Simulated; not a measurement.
# Hg6S4Cl4, revPBE: a self-consistent calculation at fixed positions

Program: an electronic-structure code (development build), plane waves with its own PAW datasets. The cell is strained, with displaced atoms. It was generated, and needn't be a real material.

## Input

Lengths are in Å, energies in eV and positions fractional. Keys for the starting density, mixing and convergence are left out.

```yaml
crystal:
  lattice:
    - [-4.242041, 4.447588, 4.376992]
    - [4.346627, -4.425553, 4.459543]
    - [4.309116, 4.492628, -4.354956]
  atoms:
    - { symbol: Hg, position: [0.259642, 0.56446, 0.311809] }
    - { symbol: Hg, position: [0.745485, 0.938394, 0.201583] }
    - { symbol: Hg, position: [0.320264, 0.245725, 0.559142] }
    - { symbol: Hg, position: [0.201765, 0.760675, 0.951719] }
    - { symbol: Hg, position: [0.564043, 0.313472, 0.259167] }
    - { symbol: Hg, position: [0.961865, 0.185166, 0.760495] }
    - { symbol: S, position: [0.530748, 0.529055, 0.535677] }
    - { symbol: S, position: [0.5102, 0.012271, 0.962699] }
    - { symbol: S, position: [0.959861, 0.496611, 0.999367] }
    - { symbol: S, position: [0.984545, 0.954258, 0.49742] }
    - { symbol: Cl, position: [0.027783, 0.028825, 0.031076] }
    - { symbol: Cl, position: [0.507389, 0.012505, 0.490552] }
    - { symbol: Cl, position: [0.471064, 0.495604, 0.997038] }
    - { symbol: Cl, position: [0.001636, 0.492341, 0.511215] }
kpoints:
  mp_grid: { grid: [3, 3, 3], shift: [0.0, 0.0, 0.5] }
magnetization:
  spin_polarized: false
scf:
  occupations: { method: fermi_dirac }
  lower_state_search: "off"
hamiltonian:
  pseudopotentials: { kind: paw }
  xc: revpbe
basis:
  ecutwfc: 420
```

## Result

- Free energy: -90894.5109 eV per cell, -6492.4651 eV per atom (its zero depends on the PAW datasets)
- Energy extrapolated to zero smearing: -90894.5109 eV per cell
- Valence electrons: 172
- k-points at the start of the run: 14
- Spin: not polarised

Electrons near each atom are the smooth valence density's integral over a sphere (radii in Å: Hg 1.40, S 1.32, Cl 1.28). The spheres may overlap, only waves up to 11 Å⁻¹ are summed, and the values aren't ionic charges.

| Atom | Electrons |
|---|---|
| Hg 1 | 18.57 |
| Hg 2 | 18.60 |
| Hg 3 | 18.61 |
| Hg 4 | 18.57 |
| Hg 5 | 18.69 |
| Hg 6 | 18.71 |
| S 7 | 5.50 |
| S 8 | 5.34 |
| S 9 | 5.32 |
| S 10 | 5.48 |
| Cl 11 | 6.22 |
| Cl 12 | 6.22 |
| Cl 13 | 6.21 |
| Cl 14 | 6.21 |

Long-wave Fourier components of the smooth valence density, as its integral over the cell times exp(-iG·r), in electrons:

| h k l | d, Å | Re | Im |
|---|---|---|---|
| 1 0 0 | 6.298 | -2.95 | -20.6 |
| 0 1 -1 | 6.269 | -1.30 | 17.6 |
| 0 0 1 | 6.265 | -0.95 | -20.3 |
| 0 1 0 | 6.257 | 1.64 | -19.1 |
| 1 -1 0 | 6.171 | 2.35 | 17.4 |
| 1 0 -1 | 6.109 | 0.41 | -22.3 |
| 1 -1 1 | 4.470 | -18.1 | 4.41 |
| 1 1 -1 | 4.417 | -18.7 | -2.59 |
| 1 -1 -1 | 4.327 | -19.4 | 0.46 |
| 1 0 1 | 3.662 | 22.4 | 32.4 |
| 1 1 0 | 3.646 | 19.6 | 32.9 |
| 0 1 -2 | 3.620 | 14.2 | 32.6 |
| 0 2 -1 | 3.615 | -20.6 | 33.3 |
| 0 1 1 | 3.613 | 20.7 | 33.6 |

This state isn't known to be the ground state.
